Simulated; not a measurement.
# Sn4Co4Er4, PBE: a self-consistent calculation at fixed positions

Program: an electronic-structure code (development build), plane waves with its own PAW datasets. The cell is strained, with displaced atoms. It was generated, and needn't be a real material.

## Input

Lengths are in Å, energies in eV and positions fractional. Keys for the starting density, mixing and convergence are left out.

```yaml
crystal:
  lattice:
    - [6.993664, 0.135601, -0.009082]
    - [0.085844, 4.401943, -0.052011]
    - [-0.009522, -0.086138, 7.332527]
  atoms:
    - { symbol: Sn, position: [0.77414, 0.182013, 0.63223] }
    - { symbol: Sn, position: [0.739573, 0.692707, 0.099932] }
    - { symbol: Sn, position: [0.272642, 0.200462, 0.892497] }
    - { symbol: Sn, position: [0.235521, 0.741003, 0.391769] }
    - { symbol: Co, position: [0.130937, 0.253371, 0.537467] }
    - { symbol: Co, position: [0.360776, 0.723595, 0.063646] }
    - { symbol: Co, position: [0.596298, 0.267069, 0.945912] }
    - { symbol: Co, position: [0.870614, 0.764317, 0.428816] }
    - { symbol: Er, position: [0.047669, 0.293507, 0.169792] }
    - { symbol: Er, position: [0.46485, 0.739577, 0.677434] }
    - { symbol: Er, position: [0.508988, 0.251931, 0.307697] }
    - { symbol: Er, position: [0.962163, 0.749735, 0.811303] }
kpoints:
  mp_grid: { grid: [3, 4, 3], shift: [0.0, 0.0, 0.0] }
magnetization:
  spin_polarized: false
scf:
  occupations: { method: fermi_dirac }
  lower_state_search: "off"
hamiltonian:
  pseudopotentials: { kind: paw }
  xc: pbe
basis:
  ecutwfc: 420
```

## Result

- Free energy: -92945.8207 eV per cell, -7745.4851 eV per atom (its zero depends on the PAW datasets)
- Energy extrapolated to zero smearing: -92944.6781 eV per cell
- Valence electrons: 212
- k-points at the start of the run: 19
- Spin: not polarised

Electrons near each atom are the smooth valence density's integral over a sphere (radii in Å: Sn 1.40, Co 1.39, Er 1.40). The spheres may overlap, only waves up to 11 Å⁻¹ are summed, and the values aren't ionic charges.

| Atom | Electrons |
|---|---|
| Sn 1 | 12.63 |
| Sn 2 | 12.65 |
| Sn 3 | 12.75 |
| Sn 4 | 12.75 |
| Co 5 | 16.67 |
| Co 6 | 16.76 |
| Co 7 | 16.91 |
| Co 8 | 16.66 |
| Er 9 | 20.27 |
| Er 10 | 20.18 |
| Er 11 | 20.15 |
| Er 12 | 20.24 |

Long-wave Fourier components of the smooth valence density, as its integral over the cell times exp(-iG·r), in electrons:

| h k l | d, Å | Re | Im |
|---|---|---|---|
| 0 0 1 | 7.331 | 2.87 | -1.98 |
| 1 0 0 | 6.990 | -2.04 | -7.75 |
| 1 0 -1 | 5.064 | -8.14 | 0.51 |
| 1 0 1 | 5.054 | -20.1 | 0.14 |
| 0 1 0 | 4.399 | -5.87 | 1.22 |
| 0 1 -1 | 3.811 | 7.75 | -14.0 |
| 1 1 0 | 3.790 | -5.10 | 5.98 |
| 0 1 1 | 3.733 | -25.2 | 6.42 |
| 0 0 2 | 3.666 | 4.97 | -1.16 |
| 1 -1 0 | 3.659 | 6.40 | -2.39 |
| 2 0 0 | 3.495 | 22.2 | 6.53 |
| 1 1 -1 | 3.396 | 1.78 | -10.5 |
| 1 1 1 | 3.338 | 3.23 | 3.43 |
| 1 -1 1 | 3.299 | -6.22 | -10.3 |

This state isn't known to be the ground state.
